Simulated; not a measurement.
# Bi2Mg3, PBE: a self-consistent calculation at fixed positions

Program: an electronic-structure code (development build), plane waves with its own PAW datasets. The cell is a known structure type with other elements put in, then strained and with its atoms displaced. It was generated, and needn't be a real material.

## Input

Lengths are in Å, energies in eV and positions fractional. Keys for the starting density, mixing and convergence are left out.

```yaml
crystal:
  lattice:
    - [2.240318, 3.950828, 0.04428]
    - [-2.319262, 3.996406, 0.053142]
    - [-0.014989, 0.095133, 7.761931]
  atoms:
    - { symbol: Bi, position: [0.362742, 0.278088, 0.259673] }
    - { symbol: Bi, position: [0.661718, 0.695131, 0.753729] }
    - { symbol: Mg, position: [0.27763, 0.339816, 0.643654] }
    - { symbol: Mg, position: [0.658218, 0.672594, 0.36939] }
    - { symbol: Mg, position: [0.025929, 0.967708, 0.996883] }
kpoints:
  mp_grid: { grid: [5, 5, 3], shift: [0.5, 0.0, 0.5] }
magnetization:
  spin_polarized: false
scf:
  occupations: { method: fermi_dirac }
  lower_state_search: "off"
hamiltonian:
  pseudopotentials: { kind: paw }
  xc: pbe
basis:
  ecutwfc: 420
```

## Result

- Free energy: -30564.8285 eV per cell, -6112.9657 eV per atom (its zero depends on the PAW datasets)
- Energy extrapolated to zero smearing: -30564.8241 eV per cell
- Valence electrons: 60
- k-points at the start of the run: 38
- Spin: not polarised

Electrons near each atom are the smooth valence density's integral over a sphere (radii in Å: Bi 1.40, Mg 1.40). The spheres may overlap, only waves up to 11 Å⁻¹ are summed, and the values aren't ionic charges.

| Atom | Electrons |
|---|---|
| Bi 1 | 13.06 |
| Bi 2 | 13.10 |
| Mg 3 | 9.02 |
| Mg 4 | 9.02 |
| Mg 5 | 8.62 |

Long-wave Fourier components of the smooth valence density, as the integral over the cell of the density times exp(-iG·r), in electrons:

| h k l | d, Å | Re | Im |
|---|---|---|---|
| 0 0 1 | 7.760 | -3.34 | 0.68 |
| 0 1 0 | 3.988 | -5.50 | 1.45 |
| 1 1 0 | 3.972 | -14.7 | -1.36 |
| 1 0 0 | 3.921 | -9.87 | -1.48 |
| 0 0 2 | 3.880 | -14.7 | 2.21 |
| 1 1 1 | 3.571 | 19.5 | -0.42 |
| 0 1 1 | 3.570 | 4.09 | -0.28 |
| 0 1 -1 | 3.525 | 20.3 | 3.64 |
| 1 0 1 | 3.512 | 6.80 | 2.95 |
| 1 1 -1 | 3.501 | 8.06 | 2.49 |
| 1 0 -1 | 3.487 | 15.5 | -3.59 |
| 1 1 2 | 2.810 | 27.4 | 0.86 |
| 0 1 2 | 2.803 | 0.28 | 2.94 |
| 1 0 2 | 2.770 | 3.84 | -3.69 |

This state isn't known to be the ground state.
